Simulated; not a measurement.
# Ba2MgH6, r2SCAN: a self-consistent calculation at fixed positions

Program: an electronic-structure code (development build), plane waves with its own PAW datasets. The cell is a known structure type with other elements put in, at an estimated volume. It was generated, and needn't be a real material.

## Input

Lengths are in Å, energies in eV and positions fractional. Keys for the starting density, mixing and convergence are left out.

```yaml
crystal:
  lattice:
    - [5.636726, 0.0, 0.0]
    - [-2.818363, 4.881551, 0.0]
    - [0.0, 0.0, 4.197561]
  atoms:
    - { symbol: Ba, position: [0.3333, 0.6667, 0.2641] }
    - { symbol: Ba, position: [0.6667, 0.3333, 0.7359] }
    - { symbol: Mg, position: [0.0, 0.0, 0.0] }
    - { symbol: H, position: [0.8221, 0.1779, 0.243] }
    - { symbol: H, position: [0.8221, 0.6442, 0.243] }
    - { symbol: H, position: [0.3558, 0.1779, 0.243] }
    - { symbol: H, position: [0.1779, 0.8221, 0.757] }
    - { symbol: H, position: [0.6442, 0.8221, 0.757] }
    - { symbol: H, position: [0.1779, 0.3558, 0.757] }
kpoints:
  mp_grid: { grid: [4, 4, 4], shift: [0.0, 0.0, 0.5] }
magnetization:
  spin_polarized: false
scf:
  occupations: { method: fermi_dirac }
  lower_state_search: "off"
hamiltonian:
  pseudopotentials: { kind: paw }
  xc: r2scan
basis:
  ecutwfc: 500
```

## Result

- Free energy: -13955.7903 eV per cell, -1550.6434 eV per atom (its zero depends on the PAW datasets)
- Energy extrapolated to zero smearing: -13955.7903 eV per cell
- Valence electrons: 36
- k-points at the start of the run: 20
- Spin: not polarised

Electrons near each atom are the smooth valence density's integral over a sphere (radii in Å: Ba 1.40, Mg 1.40, H 0.66). The spheres may overlap, only waves up to 11 Å⁻¹ are summed, and the values aren't ionic charges.

| Atom | Electrons |
|---|---|
| Ba 1 | 7.41 |
| Ba 2 | 7.41 |
| Mg 3 | 9.04 |
| H 4 | 0.67 |
| H 5 | 0.67 |
| H 6 | 0.67 |
| H 7 | 0.67 |
| H 8 | 0.67 |
| H 9 | 0.67 |

Long-wave Fourier components of the smooth valence density, as its integral over the cell times exp(-iG·r), in electrons:

| h k l | d, Å | Re | Im |
|---|---|---|---|
| 0 1 0 | 4.881 | 2.62 | 0.00 |
| 1 0 0 | 4.881 | 2.62 | 0.00 |
| 1 -1 0 | 4.881 | 2.61 | 0.00 |
| 0 0 1 | 4.198 | 7.37 | 0.00 |
| 0 1 1 | 3.183 | 12.4 | 0.00 |
| 0 1 -1 | 3.183 | 2.74 | 0.00 |
| 1 0 1 | 3.183 | 2.74 | 0.00 |
| 1 0 -1 | 3.183 | 12.4 | 0.00 |
| 1 -1 1 | 3.183 | 12.4 | 0.00 |
| 1 -1 -1 | 3.183 | 2.75 | 0.00 |
| 1 1 0 | 2.818 | 11.5 | 0.00 |
| 2 -1 0 | 2.818 | 11.5 | 0.00 |
| 1 -2 0 | 2.818 | 11.5 | 0.00 |
| 0 2 0 | 2.441 | 2.24 | 0.00 |

This state isn't known to be the ground state.
